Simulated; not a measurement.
# Pb2Ni3S, PBE: a self-consistent calculation at fixed positions

Program: an electronic-structure code (development build), plane waves with its own PAW datasets. The cell is a crystal's, with a point defect. It was generated, and needn't be a real material.

## Input

Lengths are in Å, energies in eV and positions fractional. Keys for the starting density, mixing and convergence are left out.

```yaml
crystal:
  lattice:
    - [2.753789, -1.708613, -4.651066]
    - [0.019311, 3.07619, -4.518662]
    - [2.594219, 1.638783, 4.578037]
  atoms:
    - { symbol: Pb, position: [0.941287, 0.019554, 0.996216] }
    - { symbol: Pb, position: [0.485025, 0.496458, 0.508887] }
    - { symbol: Ni, position: [0.49662, 0.998596, 0.50549] }
    - { symbol: Ni, position: [0.970801, 0.545155, 0.535641] }
    - { symbol: Ni, position: [0.936447, 0.017653, 0.491591] }
    - { symbol: S, position: [0.709769, 0.712395, 0.173156] }
kpoints:
  mp_grid: { grid: [4, 4, 4], shift: [0.0, 0.0, 0.0] }
magnetization:
  spin_polarized: false
scf:
  occupations: { method: fermi_dirac }
  lower_state_search: "off"
hamiltonian:
  pseudopotentials: { kind: paw }
  xc: pbe
basis:
  ecutwfc: 420
```

## Result

- Free energy: -42233.1652 eV per cell, -7038.8609 eV per atom (its zero depends on the PAW datasets)
- Energy extrapolated to zero smearing: -42233.0974 eV per cell
- Valence electrons: 88
- k-points at the start of the run: 36
- Spin: not polarised

Electrons near each atom are the smooth valence density's integral over a sphere (radii in Å: Pb 1.40, Ni 1.38, S 1.32). The spheres may overlap, only waves up to 11 Å⁻¹ are summed, and the values aren't ionic charges.

| Atom | Electrons |
|---|---|
| Pb 1 | 12.13 |
| Pb 2 | 12.05 |
| Ni 3 | 17.82 |
| Ni 4 | 17.86 |
| Ni 5 | 17.90 |
| S 6 | 5.74 |

Long-wave Fourier components of the smooth valence density, as its integral over the cell times exp(-iG·r), in electrons:

| h k l | d, Å | Re | Im |
|---|---|---|---|
| 1 1 -1 | 4.579 | 16.0 | -4.37 |
| 1 0 0 | 4.513 | 12.6 | 15.4 |
| 0 1 0 | 4.432 | 15.2 | 5.29 |
| 0 0 1 | 4.365 | -44.5 | 0.43 |
| 1 0 -1 | 3.978 | 1.55 | -4.86 |
| 1 1 0 | 3.833 | -0.64 | 6.96 |
| 0 1 -1 | 3.809 | -0.04 | 1.18 |
| 2 1 -1 | 2.832 | 3.60 | 1.37 |
| 1 -1 0 | 2.753 | 1.62 | 4.07 |
| 1 1 -2 | 2.749 | 2.82 | -1.47 |
| 1 2 -1 | 2.732 | 2.65 | 3.90 |
| 0 1 1 | 2.693 | 0.31 | -4.69 |
| 1 0 1 | 2.673 | 2.62 | -1.25 |
| 2 1 -2 | 2.419 | 11.4 | 4.78 |

This state isn't known to be the ground state.
